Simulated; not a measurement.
# GeB2S4Ba, HSE06: a self-consistent calculation at fixed positions

Program: an electronic-structure code (development build), plane waves with its own PAW datasets. The cell is a known structure type with other elements put in, then strained and with its atoms displaced. It was generated, and needn't be a real material.

## Input

Lengths are in Å, energies in eV and positions fractional. Keys for the starting density, mixing and convergence are left out.

```yaml
crystal:
  lattice:
    - [-3.2393, 3.273196, 3.885433]
    - [3.280111, -3.333271, 3.971356]
    - [3.26882, 3.362791, -3.936598]
  atoms:
    - { symbol: Ge, position: [0.501974, 0.553507, 0.057829] }
    - { symbol: B, position: [0.743102, 0.240091, 0.512116] }
    - { symbol: B, position: [0.239521, 0.750212, 0.476943] }
    - { symbol: S, position: [0.518517, 0.501716, 0.32936] }
    - { symbol: S, position: [0.440186, 0.841247, 0.994781] }
    - { symbol: S, position: [0.121785, 0.106712, 0.562346] }
    - { symbol: S, position: [0.858413, 0.421767, 0.971179] }
    - { symbol: Ba, position: [0.956284, 0.990858, 0.993269] }
kpoints:
  mp_grid: { grid: [2, 2, 3], shift: [0, 0, 0] }
magnetization:
  spin_polarized: false
scf:
  occupations: { method: fermi_dirac }
hamiltonian:
  pseudopotentials: { kind: paw }
  xc: hse06
total_charge: 1
basis:
  ecutwfc: 420
```

## Result

The hybrid ran on the mesh above. Its free energy and density were then corrected to a 4×4×4 mesh, by adding the change that a PBE run showed between the two meshes.

- Free energy: -14174.3198 eV per cell, -1771.7900 eV per atom (its zero depends on the PAW datasets)
- Valence electrons: 53
- k-points at the start of the run: 8
- Spin: not polarised

Electrons near each atom are the smooth valence density's integral over a sphere (radii in Å: Ge 1.40, B 1.15, S 1.32, Ba 1.40). The spheres may overlap, only waves up to 11 Å⁻¹ are summed, and the values aren't ionic charges.

| Atom | Electrons |
|---|---|
| Ge 1 | 13.81 |
| B 2 | 1.99 |
| B 3 | 1.96 |
| S 4 | 5.83 |
| S 5 | 5.44 |
| S 6 | 5.17 |
| S 7 | 5.21 |
| Ba 8 | 7.36 |

Long-wave Fourier components of the smooth valence density, as its integral over the cell times exp(-iG·r), in electrons:

| h k l | d, Å | Re | Im |
|---|---|---|---|
| 0 1 -1 | 5.108 | -9.93 | -0.64 |
| 0 1 0 | 5.056 | -7.05 | 3.16 |
| 1 0 0 | 5.031 | -8.08 | 1.13 |
| 1 0 -1 | 5.004 | -7.76 | -3.65 |
| 0 0 1 | 4.682 | 15.5 | -5.24 |
| 1 -1 0 | 4.640 | 14.0 | 4.90 |
| 1 1 -1 | 3.928 | 7.03 | 1.12 |
| 1 -1 1 | 3.318 | 7.08 | -0.31 |
| 1 -1 -1 | 3.274 | 4.88 | 10.1 |
| 0 2 -1 | 3.025 | 12.9 | 6.40 |
| 1 1 -2 | 3.014 | 12.6 | -3.96 |
| 1 1 0 | 3.004 | 16.5 | -9.98 |
| 2 0 -1 | 2.971 | 14.3 | 14.0 |
| 0 1 -2 | 2.787 | -2.42 | 0.13 |

This state isn't known to be the ground state.
